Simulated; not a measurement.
# HoSn3, PBE: a self-consistent calculation at fixed positions

Program: an electronic-structure code (development build), plane waves with its own PAW datasets. The cell matches entry 4343632 of the Crystallography Open Database, at 1.043 times its volume per atom.

## Input

Lengths are in Å, energies in eV and positions fractional. Keys for the starting density, mixing and convergence are left out.

```yaml
crystal:
  lattice:
    - [4.718466, 0.0, 0.0]
    - [0.0, 4.718466, 0.0]
    - [0.0, 0.0, 4.718466]
  atoms:
    - { symbol: Ho, position: [0.0, 0.0, 0.0] }
    - { symbol: Sn, position: [0.0, 0.5, 0.5] }
    - { symbol: Sn, position: [0.5, 0.0, 0.5] }
    - { symbol: Sn, position: [0.5, 0.5, 0.0] }
kpoints:
  mp_grid: { grid: [4, 4, 4], shift: [0.0, 0.0, 0.0] }
magnetization:
  spin_polarized: false
scf:
  occupations: { method: gaussian, width: 0.1012 }
  lower_state_search: "off"
hamiltonian:
  pseudopotentials: { kind: paw }
  xc: pbe
basis:
  ecutwfc: 420
```

## Result

- Free energy: -29391.3260 eV per cell, -7347.8315 eV per atom (its zero depends on the PAW datasets)
- Energy extrapolated to zero smearing: -29391.2343 eV per cell
- Valence electrons: 63
- k-points at the start of the run: 10
- Spin: not polarised

Electrons near each atom are the smooth valence density's integral over a sphere (radii in Å: Ho 1.40, Sn 1.40). The spheres may overlap, only waves up to 11 Å⁻¹ are summed, and the values aren't ionic charges.

| Atom | Electrons |
|---|---|
| Ho 1 | 18.98 |
| Sn 2 | 12.21 |
| Sn 3 | 12.21 |
| Sn 4 | 12.21 |

Long-wave Fourier components of the smooth valence density, as its integral over the cell times exp(-iG·r), in electrons:

| h k l | d, Å | Re | Im |
|---|---|---|---|
| 0 0 1 | 4.718 | 6.20 | 0.00 |
| 0 1 0 | 4.718 | 6.20 | 0.00 |
| 1 0 0 | 4.718 | 6.20 | 0.00 |
| 0 1 1 | 3.337 | 5.61 | 0.00 |
| 0 1 -1 | 3.337 | 5.61 | 0.00 |
| 1 0 1 | 3.337 | 5.61 | 0.00 |
| 1 0 -1 | 3.337 | 5.61 | 0.00 |
| 1 1 0 | 3.337 | 5.61 | 0.00 |
| 1 -1 0 | 3.337 | 5.61 | 0.00 |
| 1 1 1 | 2.724 | 35.0 | 0.00 |
| 1 1 -1 | 2.724 | 35.0 | 0.00 |
| 1 -1 1 | 2.724 | 35.0 | 0.00 |
| 1 -1 -1 | 2.724 | 35.0 | 0.00 |
| 0 0 2 | 2.359 | 30.4 | 0.00 |

This state isn't known to be the ground state.
